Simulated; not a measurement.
# F3LaH, HSE06: a self-consistent calculation at fixed positions

Program: an electronic-structure code (development build), plane waves with its own PAW datasets. The cell is a crystal's, with a point defect. It was generated, and needn't be a real material.

## Input

Lengths are in Å, energies in eV and positions fractional. Keys for the starting density, mixing and convergence are left out.

```yaml
crystal:
  lattice:
    - [0.032405, 3.956962, 0.018741]
    - [3.895979, 0.032405, -0.040989]
    - [1.99995, 1.978334, -3.37533]
  atoms:
    - { symbol: F, position: [0.27005, 0.762451, 0.510142] }
    - { symbol: F, position: [0.737396, 0.242567, 0.493559] }
    - { symbol: La, position: [0.011183, 0.999195, 0.97186] }
    - { symbol: F, position: [0.512285, 0.508045, 0.027719] }
    - { symbol: H, position: [0.451296, 0.637143, 0.732258] }
kpoints:
  mp_grid: { grid: [2, 2, 2], shift: [0, 0, 0] }
magnetization:
  spin_polarized: false
scf:
  occupations: { method: gaussian, width: 0.0109 }
hamiltonian:
  pseudopotentials: { kind: paw }
  xc: hse06
basis:
  ecutwfc: 420
```

## Result

The hybrid ran on the mesh above. Its free energy and density were then corrected to a 5×5×5 mesh, by adding the change that a PBE run showed between the two meshes.

- Free energy: -8697.9122 eV per cell, -1739.5824 eV per atom (its zero depends on the PAW datasets)
- Valence electrons: 33
- k-points at the start of the run: 8
- Spin: not polarised

Electrons near each atom are the smooth valence density's integral over a sphere (radii in Å: F 0.96, La 1.40, H 0.66). The spheres may overlap, only waves up to 11 Å⁻¹ are summed, and the values aren't ionic charges.

| Atom | Electrons |
|---|---|
| F 1 | 6.79 |
| F 2 | 6.77 |
| La 3 | 8.18 |
| F 4 | 6.76 |
| H 5 | 0.62 |

Long-wave Fourier components of the smooth valence density, as the integral over the cell of the density times exp(-iG·r), in electrons:

| h k l | d, Å | Re | Im |
|---|---|---|---|
| 1 0 0 | 3.425 | -2.63 | 0.01 |
| 0 1 1 | 3.402 | -2.65 | 1.81 |
| 1 0 1 | 3.396 | 1.26 | 1.27 |
| 0 0 1 | 3.364 | -1.22 | 0.55 |
| 0 1 0 | 3.340 | -0.71 | 0.70 |
| 1 1 1 | 2.799 | -1.56 | -0.21 |
| 1 -1 0 | 2.753 | -1.60 | 0.12 |
| 1 1 2 | 2.160 | 13.7 | -1.88 |
| 1 -1 -1 | 2.154 | 15.0 | 0.07 |
| 1 1 0 | 2.143 | 14.8 | -1.15 |
| 1 -1 1 | 2.108 | 14.0 | -0.73 |
| 2 0 1 | 1.978 | 12.6 | -1.49 |
| 0 1 2 | 1.961 | -0.86 | 1.73 |
| 1 0 -1 | 1.959 | -2.27 | -0.44 |

This state isn't known to be the ground state.
